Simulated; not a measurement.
# Ni6V2, a composed functional: a self-consistent calculation at fixed positions

Program: an electronic-structure code (development build), plane waves with its own PAW datasets. The cell is a known structure type with other elements put in, at an estimated volume. It was generated, and needn't be a real material.

## Input

Lengths are in Å, energies in eV and positions fractional. Keys for the starting density, mixing and convergence are left out.

```yaml
crystal:
  lattice:
    - [4.98625842, 0.0, 0.0]
    - [0.0, 4.14383965, 0.0]
    - [0.0, 0.0, 4.42854657]
  atoms:
    - { symbol: Ni, position: [0.0, 0.5, 0.345] }
    - { symbol: Ni, position: [0.5, 0.0, 0.655] }
    - { symbol: Ni, position: [0.25, 0.0, 0.155] }
    - { symbol: Ni, position: [0.75, 0.0, 0.155] }
    - { symbol: Ni, position: [0.75, 0.5, 0.845] }
    - { symbol: Ni, position: [0.25, 0.5, 0.845] }
    - { symbol: V, position: [0.0, 0.0, 0.655] }
    - { symbol: V, position: [0.5, 0.5, 0.345] }
kpoints:
  mp_grid: { grid: [4, 4, 4], shift: [0.0, 0.0, 0.5] }
magnetization:
  spin_polarized: false
scf:
  occupations: { method: fermi_dirac }
  lower_state_search: "off"
hamiltonian:
  pseudopotentials: { kind: paw }
  xc: { exchange: { b88: 0.8, rpw86: 0.2 }, correlation: pbe }
basis:
  ecutwfc: 420
```

## Result

- Free energy: -40955.6102 eV per cell, -5119.4513 eV per atom (its zero depends on the PAW datasets)
- Energy extrapolated to zero smearing: -40955.4957 eV per cell
- Valence electrons: 134
- k-points at the start of the run: 18
- Spin: not polarised

Electrons near each atom are the smooth valence density's integral over a sphere (radii in Å: Ni 1.38, V 1.40). The spheres may overlap, only waves up to 11 Å⁻¹ are summed, and the values aren't ionic charges.

| Atom | Electrons |
|---|---|
| Ni 1 | 18.08 |
| Ni 2 | 18.08 |
| Ni 3 | 18.02 |
| Ni 4 | 18.02 |
| Ni 5 | 18.02 |
| Ni 6 | 18.02 |
| V 7 | 12.55 |
| V 8 | 12.55 |

Long-wave Fourier components of the smooth valence density, as the integral over the cell of the density times exp(-iG·r), in electrons:

| h k l | d, Å | Re | Im |
|---|---|---|---|
| 0 0 1 | 4.428 | 5.95 | 0.00 |
| 1 0 1 | 3.311 | 0.00 | -8.81 |
| 1 0 -1 | 3.311 | 0.00 | 8.81 |
| 1 1 0 | 3.187 | -10.7 | 0.00 |
| 1 -1 0 | 3.187 | -10.7 | 0.00 |
| 0 1 1 | 3.026 | 0.00 | -8.83 |
| 0 1 -1 | 3.026 | 0.00 | 8.83 |
| 1 1 1 | 2.587 | 5.86 | 0.00 |
| 1 1 -1 | 2.587 | 5.86 | 0.00 |
| 1 -1 1 | 2.587 | 5.86 | 0.00 |
| 1 -1 -1 | 2.587 | 5.86 | 0.00 |
| 2 0 0 | 2.493 | -10.3 | 0.00 |
| 0 0 2 | 2.214 | -29.6 | 0.00 |
| 2 0 1 | 2.172 | -44.6 | 0.00 |

This state isn't known to be the ground state. Spin polarisation was switched off, and a magnetic state may lie much lower.
